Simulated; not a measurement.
# H4Rb2C2, PBE: a self-consistent calculation at fixed positions

Program: an electronic-structure code (development build), plane waves with its own PAW datasets. The cell is a known structure type with other elements put in, at an estimated volume. It was generated, and needn't be a real material.

## Input

Lengths are in Å, energies in eV and positions fractional. Keys for the starting density, mixing and convergence are left out.

```yaml
crystal:
  lattice:
    - [4.77073, 0.0, 0.0]
    - [0.0, 4.061258, 0.0]
    - [-0.654202, 0.0, 6.440527]
  atoms:
    - { symbol: H, position: [0.29, 0.04, 0.88] }
    - { symbol: H, position: [0.71, 0.54, 0.12] }
    - { symbol: H, position: [0.71, 0.96, 0.12] }
    - { symbol: H, position: [0.29, 0.46, 0.88] }
    - { symbol: Rb, position: [0.228, 0.25, 0.295] }
    - { symbol: Rb, position: [0.772, 0.75, 0.705] }
    - { symbol: C, position: [0.289, 0.25, 0.778] }
    - { symbol: C, position: [0.711, 0.75, 0.222] }
kpoints:
  mp_grid: { grid: [4, 5, 3], shift: [0.0, 0.0, 0.0] }
magnetization:
  spin_polarized: false
scf:
  occupations: { method: fermi_dirac }
  lower_state_search: "off"
hamiltonian:
  pseudopotentials: { kind: paw }
  xc: pbe
basis:
  ecutwfc: 420
```

## Result

- Free energy: -7096.3041 eV per cell, -887.0380 eV per atom (its zero depends on the PAW datasets)
- Energy extrapolated to zero smearing: -7096.2051 eV per cell
- Valence electrons: 30
- k-points at the start of the run: 21
- Spin: not polarised

Electrons near each atom are the smooth valence density's integral over a sphere (radii in Å: H 0.66, Rb 1.40, C 1.06). The spheres may overlap, only waves up to 11 Å⁻¹ are summed, and the values aren't ionic charges.

| Atom | Electrons |
|---|---|
| H 1 | 0.90 |
| H 2 | 0.90 |
| H 3 | 0.90 |
| H 4 | 0.90 |
| Rb 5 | 7.48 |
| Rb 6 | 7.48 |
| C 7 | 3.96 |
| C 8 | 3.96 |

Long-wave Fourier components of the smooth valence density, as its integral over the cell times exp(-iG·r), in electrons:

| h k l | d, Å | Re | Im |
|---|---|---|---|
| 0 0 1 | 6.441 | -0.32 | 0.00 |
| 1 0 0 | 4.746 | -0.76 | 0.00 |
| 1 0 -1 | 4.020 | 1.46 | 0.00 |
| 1 0 1 | 3.649 | -3.45 | 0.00 |
| 0 1 1 | 3.435 | -3.35 | 0.00 |
| 0 1 -1 | 3.435 | 3.35 | 0.00 |
| 0 0 2 | 3.220 | -12.4 | 0.00 |
| 1 1 0 | 3.086 | -14.3 | 0.00 |
| 1 -1 0 | 3.086 | 14.3 | 0.00 |
| 1 1 -1 | 2.857 | 3.29 | 0.00 |
| 1 -1 -1 | 2.857 | -3.29 | 0.00 |
| 1 0 -2 | 2.800 | -7.52 | 0.00 |
| 1 1 1 | 2.714 | -1.18 | 0.00 |
| 1 -1 1 | 2.714 | 1.18 | 0.00 |

This state isn't known to be the ground state.
